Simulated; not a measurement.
# Yb4Se8Ge2, a composed functional: a self-consistent calculation at fixed positions

Program: an electronic-structure code (development build), plane waves with its own PAW datasets. The cell is a known structure type with other elements put in, then strained and with its atoms displaced. It was generated, and needn't be a real material.

## Input

Lengths are in Å, energies in eV and positions fractional. Keys for the starting density, mixing and convergence are left out.

```yaml
crystal:
  lattice:
    - [6.624291, -0.000689, 0.001028]
    - [-0.000698, 6.709775, -0.001061]
    - [-2.483803, -0.000943, 7.59362]
  atoms:
    - { symbol: Yb, position: [0.712694, 0.198268, 0.054412] }
    - { symbol: Yb, position: [0.260919, 0.715999, 0.950328] }
    - { symbol: Yb, position: [0.767601, 0.193853, 0.571699] }
    - { symbol: Yb, position: [0.248258, 0.693532, 0.442888] }
    - { symbol: Se, position: [0.11058, 0.266833, 0.377679] }
    - { symbol: Se, position: [0.925925, 0.770467, 0.63117] }
    - { symbol: Se, position: [0.084874, 0.290241, 0.908226] }
    - { symbol: Se, position: [0.917057, 0.793532, 0.087575] }
    - { symbol: Se, position: [0.531751, 0.468734, 0.233373] }
    - { symbol: Se, position: [0.482869, 0.998079, 0.7127] }
    - { symbol: Ge, position: [0.266844, 0.2489, 0.188799] }
    - { symbol: Ge, position: [0.739792, 0.746476, 0.816389] }
    - { symbol: Se, position: [0.464424, 0.994946, 0.230245] }
    - { symbol: Se, position: [0.536604, 0.475748, 0.740454] }
kpoints:
  mp_grid: { grid: [3, 3, 3], shift: [0.0, 0.5, 0.0] }
magnetization:
  spin_polarized: false
scf:
  occupations: { method: gaussian, width: 0.1947 }
  lower_state_search: "off"
hamiltonian:
  pseudopotentials: { kind: paw }
  xc: { exchange: { rpbe: 0.49, slater: 0.51 }, correlation: lda }
basis:
  ecutwfc: 420
```

## Result

- Free energy: -107024.3714 eV per cell, -7644.5980 eV per atom (its zero depends on the PAW datasets)
- Energy extrapolated to zero smearing: -107024.3452 eV per cell
- Valence electrons: 252
- k-points at the start of the run: 14
- Spin: not polarised

Electrons near each atom are the smooth valence density's integral over a sphere (radii in Å: Yb 1.40, Se 1.40, Ge 1.40). The spheres may overlap, only waves up to 11 Å⁻¹ are summed, and the values aren't ionic charges.

| Atom | Electrons |
|---|---|
| Yb 1 | 22.12 |
| Yb 2 | 22.10 |
| Yb 3 | 22.08 |
| Yb 4 | 22.05 |
| Se 5 | 15.40 |
| Se 6 | 15.29 |
| Se 7 | 15.28 |
| Se 8 | 15.36 |
| Se 9 | 15.31 |
| Se 10 | 15.21 |
| Ge 11 | 14.10 |
| Ge 12 | 13.73 |
| Se 13 | 15.44 |
| Se 14 | 15.27 |

Long-wave Fourier components of the smooth valence density, as its integral over the cell times exp(-iG·r), in electrons:

| h k l | d, Å | Re | Im |
|---|---|---|---|
| 0 0 1 | 7.594 | 14.9 | 1.80 |
| 0 1 0 | 6.710 | 3.17 | -3.96 |
| 1 0 0 | 6.296 | -13.8 | -2.13 |
| 1 0 -1 | 5.816 | 27.5 | -1.90 |
| 0 1 -1 | 5.029 | 25.4 | 1.10 |
| 0 1 1 | 5.027 | -24.9 | 0.76 |
| 1 -1 0 | 4.592 | -25.8 | 11.6 |
| 1 1 0 | 4.591 | 25.0 | 26.3 |
| 1 -1 -1 | 4.395 | 10.0 | -2.58 |
| 1 1 -1 | 4.395 | -8.05 | 0.64 |
| 1 0 1 | 4.242 | -32.0 | 6.84 |
| 1 0 -2 | 3.818 | -4.00 | -17.0 |
| 0 0 2 | 3.797 | 2.23 | -15.2 |
| 1 -1 1 | 3.586 | 6.11 | -7.70 |

This state isn't known to be the ground state.
